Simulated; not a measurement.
# Ta2S4Sn2Al2Li4Pt2, PBE: a self-consistent calculation at fixed positions

Program: an electronic-structure code (development build), plane waves with its own PAW datasets. The cell is a stack of two films. It was generated, and needn't be a real material.

## Input

Lengths are in Å, energies in eV and positions fractional. Keys for the starting density, mixing and convergence are left out.

```yaml
crystal:
  lattice:
    - [3.715163, 0.012585, 0.039771]
    - [1.846681, -3.251769, 0.046647]
    - [0.240406, -0.186796, 22.444619]
  atoms:
    - { symbol: Ta, position: [0.719947, 0.141218, 0.490286] }
    - { symbol: Ta, position: [0.093274, 0.471052, 0.19272] }
    - { symbol: S, position: [0.369967, 0.782045, 0.431957] }
    - { symbol: S, position: [0.344731, 0.832438, 0.144446] }
    - { symbol: S, position: [0.374303, 0.806923, 0.536694] }
    - { symbol: S, position: [0.397532, 0.808294, 0.244497] }
    - { symbol: Sn, position: [0.375131, 0.795926, 0.335521] }
    - { symbol: Sn, position: [0.392299, 0.795515, 0.047548] }
    - { symbol: Al, position: [0.019307, 0.691051, 0.763345] }
    - { symbol: Al, position: [0.32765, 0.009536, 0.956512] }
    - { symbol: Li, position: [0.333574, 0.984378, 0.670382] }
    - { symbol: Li, position: [0.683755, 0.334231, 0.862914] }
    - { symbol: Li, position: [0.023187, 0.63384, 0.623938] }
    - { symbol: Li, position: [0.36278, 0.970095, 0.814352] }
    - { symbol: Pt, position: [0.673062, 0.330949, 0.716828] }
    - { symbol: Pt, position: [0.032181, 0.63229, 0.907374] }
kpoints:
  mp_grid: { grid: [6, 6, 1], shift: [0.5, 0.5, 0.5] }
magnetization:
  spin_polarized: false
scf:
  occupations: { method: fermi_dirac }
  lower_state_search: "off"
hamiltonian:
  pseudopotentials: { kind: paw }
  xc: pbe
basis:
  ecutwfc: 420
```

## Result

- Free energy: -62457.9581 eV per cell, -3903.6224 eV per atom (its zero depends on the PAW datasets)
- Energy extrapolated to zero smearing: -62457.8442 eV per cell
- Valence electrons: 132
- k-points at the start of the run: 18
- Spin: not polarised

Electrons near each atom are the smooth valence density's integral over a sphere (radii in Å: Ta 1.40, S 1.32, Sn 1.40, Al 1.40, Li 1.40, Pt 1.40). The spheres may overlap, only waves up to 11 Å⁻¹ are summed, and the values aren't ionic charges.

| Atom | Electrons |
|---|---|
| Ta 1 | 11.45 |
| Ta 2 | 11.61 |
| S 3 | 5.84 |
| S 4 | 6.10 |
| S 5 | 5.76 |
| S 6 | 6.14 |
| Sn 7 | 12.79 |
| Sn 8 | 12.63 |
| Al 9 | 2.61 |
| Al 10 | 2.86 |
| Li 11 | 3.37 |
| Li 12 | 3.46 |
| Li 13 | 2.67 |
| Li 14 | 3.07 |
| Pt 15 | 17.25 |
| Pt 16 | 17.23 |

Long-wave Fourier components of the smooth valence density, as its integral over the cell times exp(-iG·r), in electrons:

| h k l | d, Å | Re | Im |
|---|---|---|---|
| 0 0 1 | 22.438 | 4.41 | 0.22 |
| 0 0 2 | 11.219 | -3.85 | 3.91 |
| 0 0 3 | 7.479 | -4.14 | -1.09 |
| 0 0 4 | 5.610 | 8.51 | 18.8 |
| 0 0 5 | 4.488 | -27.0 | 5.29 |
| 0 0 6 | 3.740 | 3.66 | -27.7 |
| 0 1 0 | 3.258 | -5.04 | 20.1 |
| 1 0 0 | 3.237 | -11.1 | -11.3 |
| 0 1 1 | 3.232 | 6.45 | 5.53 |
| 1 1 0 | 3.217 | 14.8 | -9.99 |
| 0 1 -1 | 3.216 | -28.7 | 19.1 |
| 1 0 1 | 3.208 | -9.68 | -5.23 |
| 0 0 7 | 3.205 | -11.2 | -26.7 |
| 1 0 -1 | 3.199 | 32.1 | -16.9 |

This state isn't known to be the ground state.
